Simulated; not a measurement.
# Cs2MoCl6, r2SCAN: a self-consistent calculation at fixed positions

Program: an electronic-structure code (development build), plane waves with its own PAW datasets. The cell matches entry 8102884 of the Crystallography Open Database, at 0.989 times its volume per atom.

## Input

Lengths are in Å, energies in eV and positions fractional. Keys for the starting density, mixing and convergence are left out.

```yaml
crystal:
  lattice:
    - [0.0, 5.086847, 5.086847]
    - [5.086847, 0.0, 5.086847]
    - [5.086847, 5.086847, 0.0]
  atoms:
    - { symbol: Cs, position: [0.25, 0.25, 0.25] }
    - { symbol: Cs, position: [0.75, 0.75, 0.75] }
    - { symbol: Mo, position: [0.0, 0.0, 0.0] }
    - { symbol: Cl, position: [0.2306, 0.7694, 0.2306] }
    - { symbol: Cl, position: [0.2306, 0.7694, 0.7694] }
    - { symbol: Cl, position: [0.7694, 0.2306, 0.7694] }
    - { symbol: Cl, position: [0.7694, 0.2306, 0.2306] }
    - { symbol: Cl, position: [0.2306, 0.2306, 0.7694] }
    - { symbol: Cl, position: [0.7694, 0.7694, 0.2306] }
kpoints:
  mp_grid: { grid: [3, 3, 3], shift: [0.0, 0.0, 0.0] }
magnetization:
  spin_polarized: false
scf:
  occupations: { method: cold, width: 0.2212 }
  lower_state_search: "off"
hamiltonian:
  pseudopotentials: { kind: paw }
  xc: r2scan
basis:
  ecutwfc: 500
```

## Result

- Free energy: -22855.5037 eV per cell, -2539.5004 eV per atom (its zero depends on the PAW datasets)
- Energy extrapolated to zero smearing: -22855.4519 eV per cell
- Valence electrons: 74
- k-points at the start of the run: 4
- Spin: not polarised

Electrons near each atom are the smooth valence density's integral over a sphere (radii in Å: Cs 1.40, Mo 1.40, Cl 1.28). The spheres may overlap, only waves up to 11 Å⁻¹ are summed, and the values aren't ionic charges.

| Atom | Electrons |
|---|---|
| Cs 1 | 6.69 |
| Cs 2 | 6.69 |
| Mo 3 | 12.71 |
| Cl 4 | 6.28 |
| Cl 5 | 6.28 |
| Cl 6 | 6.28 |
| Cl 7 | 6.28 |
| Cl 8 | 6.28 |
| Cl 9 | 6.28 |

Long-wave Fourier components of the smooth valence density, as its integral over the cell times exp(-iG·r), in electrons:

| h k l | d, Å | Re | Im |
|---|---|---|---|
| 0 0 1 | 5.874 | 15.8 | 0.00 |
| 0 1 0 | 5.874 | 15.8 | 0.00 |
| 1 0 0 | 5.874 | 15.8 | 0.00 |
| 1 1 1 | 5.874 | 15.8 | 0.00 |
| 0 1 1 | 5.087 | 10.6 | 0.00 |
| 1 0 1 | 5.087 | 10.6 | 0.00 |
| 1 1 0 | 5.087 | 10.6 | 0.00 |
| 0 1 -1 | 3.597 | 8.77 | 0.00 |
| 1 0 -1 | 3.597 | 8.77 | 0.00 |
| 1 1 2 | 3.597 | 8.77 | 0.00 |
| 1 2 1 | 3.597 | 8.77 | 0.00 |
| 1 -1 0 | 3.597 | 8.77 | 0.00 |
| 2 1 1 | 3.597 | 8.77 | 0.00 |
| 0 1 2 | 3.067 | 6.88 | 0.00 |

This state isn't known to be the ground state.
